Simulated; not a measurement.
# GdH2, r2SCAN: a self-consistent calculation at fixed positions

Program: an electronic-structure code (development build), plane waves with its own PAW datasets. The cell is a known structure type with other elements put in, at an estimated volume. It was generated, and needn't be a real material.

## Input

Lengths are in Å, energies in eV and positions fractional. Keys for the starting density, mixing and convergence are left out.

```yaml
crystal:
  lattice:
    - [0.0, 2.663104, 2.663104]
    - [2.663104, 0.0, 2.663104]
    - [2.663104, 2.663104, 0.0]
  atoms:
    - { symbol: Gd, position: [0.0, 0.0, 0.0] }
    - { symbol: H, position: [0.25, 0.25, 0.25] }
    - { symbol: H, position: [0.75, 0.75, 0.75] }
kpoints:
  mp_grid: { grid: [6, 6, 6], shift: [0.0, 0.0, 0.0] }
magnetization:
  spin_polarized: false
scf:
  occupations: { method: cold, width: 0.1954 }
hamiltonian:
  pseudopotentials: { kind: paw }
  xc: r2scan
basis:
  ecutwfc: 500
```

## Result

- Free energy: -9372.2583 eV per cell, -3124.0861 eV per atom (its zero depends on the PAW datasets)
- Energy extrapolated to zero smearing: -9372.2765 eV per cell
- Valence electrons: 20
- k-points at the start of the run: 112 (the crystal's symmetry wasn't imposed)
- Spin: not polarised

Electrons near each atom are the smooth valence density's integral over a sphere (radii in Å: Gd 1.40, H 0.66). The spheres may overlap, only waves up to 11 Å⁻¹ are summed, and the values aren't ionic charges.

| Atom | Electrons |
|---|---|
| Gd 1 | 15.84 |
| H 2 | 0.70 |
| H 3 | 0.70 |

Long-wave Fourier components of the smooth valence density, as its integral over the cell times exp(-iG·r), in electrons:

| h k l | d, Å | Re | Im |
|---|---|---|---|
| 0 0 1 | 3.075 | 10.8 | 0.00 |
| 0 1 0 | 3.075 | 10.8 | 0.00 |
| 1 0 0 | 3.075 | 10.8 | 0.00 |
| 1 1 1 | 3.075 | 10.8 | 0.00 |
| 0 1 1 | 2.663 | 8.02 | 0.00 |
| 1 0 1 | 2.663 | 8.02 | 0.00 |
| 1 1 0 | 2.663 | 8.02 | 0.00 |
| 0 1 -1 | 1.883 | 6.95 | 0.00 |
| 1 0 -1 | 1.883 | 6.95 | 0.00 |
| 1 1 2 | 1.883 | 6.94 | 0.00 |
| 1 2 1 | 1.883 | 6.94 | 0.00 |
| 1 -1 0 | 1.883 | 6.95 | 0.00 |
| 2 1 1 | 1.883 | 6.94 | 0.00 |
| 0 1 2 | 1.606 | 4.34 | 0.00 |

This state isn't known to be the ground state.
